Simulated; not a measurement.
# Pb4Au2F2Cl2, r2SCAN: a self-consistent calculation at fixed positions

Program: an electronic-structure code (development build), plane waves with its own PAW datasets. The cell is a known structure type with other elements put in, at an estimated volume. It was generated, and needn't be a real material.

## Input

Lengths are in Å, energies in eV and positions fractional. Keys for the starting density, mixing and convergence are left out.

```yaml
crystal:
  lattice:
    - [-5.992138, 0.0, 0.0]
    - [0.0, -5.992138, 0.0]
    - [0.0, 2.996069, 6.568207]
  atoms:
    - { symbol: Pb, position: [0.7806, 0.89638, 0.29276] }
    - { symbol: Pb, position: [0.2194, 0.39638, 0.29276] }
    - { symbol: Pb, position: [0.7806, 0.60362, 0.70724] }
    - { symbol: Pb, position: [0.2194, 0.10362, 0.70724] }
    - { symbol: Au, position: [0.0, 0.25, 0.5] }
    - { symbol: Au, position: [0.0, 0.75, 0.5] }
    - { symbol: F, position: [0.5, 0.25, 0.5] }
    - { symbol: F, position: [0.5, 0.75, 0.5] }
    - { symbol: Cl, position: [0.7803, 0.25, 0.0] }
    - { symbol: Cl, position: [0.2197, 0.75, 0.0] }
kpoints:
  mp_grid: { grid: [3, 4, 3], shift: [0.5, 0.5, 0.5] }
magnetization:
  spin_polarized: false
scf:
  occupations: { method: fermi_dirac }
  lower_state_search: "off"
hamiltonian:
  pseudopotentials: { kind: paw }
  xc: r2scan
basis:
  ecutwfc: 500
```

## Result

- Free energy: -77794.0627 eV per cell, -7779.4063 eV per atom (its zero depends on the PAW datasets)
- Energy extrapolated to zero smearing: -77794.0050 eV per cell
- Valence electrons: 122
- k-points at the start of the run: 12
- Spin: not polarised

Electrons near each atom are the smooth valence density's integral over a sphere (radii in Å: Pb 1.40, Au 1.40, F 0.96, Cl 1.28). The spheres may overlap, only waves up to 11 Å⁻¹ are summed, and the values aren't ionic charges.

| Atom | Electrons |
|---|---|
| Pb 1 | 12.20 |
| Pb 2 | 12.20 |
| Pb 3 | 12.20 |
| Pb 4 | 12.20 |
| Au 5 | 18.59 |
| Au 6 | 18.59 |
| F 7 | 6.67 |
| F 8 | 6.67 |
| Cl 9 | 6.14 |
| Cl 10 | 6.14 |

Long-wave Fourier components of the smooth valence density, as its integral over the cell times exp(-iG·r), in electrons:

| h k l | d, Å | Re | Im |
|---|---|---|---|
| 0 0 1 | 6.568 | -47.6 | 0.00 |
| 1 0 0 | 5.992 | 31.0 | 0.00 |
| 1 0 1 | 4.427 | -17.6 | 0.00 |
| 1 0 -1 | 4.427 | -17.6 | 0.00 |
| 1 1 0 | 4.032 | -13.1 | 0.00 |
| 1 1 -1 | 4.032 | -13.1 | 0.00 |
| 1 -1 0 | 4.032 | 13.1 | 0.00 |
| 1 -1 1 | 4.032 | 13.1 | 0.00 |
| 0 0 2 | 3.284 | 16.8 | 0.00 |
| 1 1 1 | 3.045 | 34.6 | 0.00 |
| 1 1 -2 | 3.045 | 34.6 | 0.00 |
| 1 -1 2 | 3.045 | -34.6 | 0.00 |
| 1 -1 -1 | 3.045 | -34.6 | 0.00 |
| 0 2 -1 | 2.996 | -2.37 | 0.00 |

This state isn't known to be the ground state.
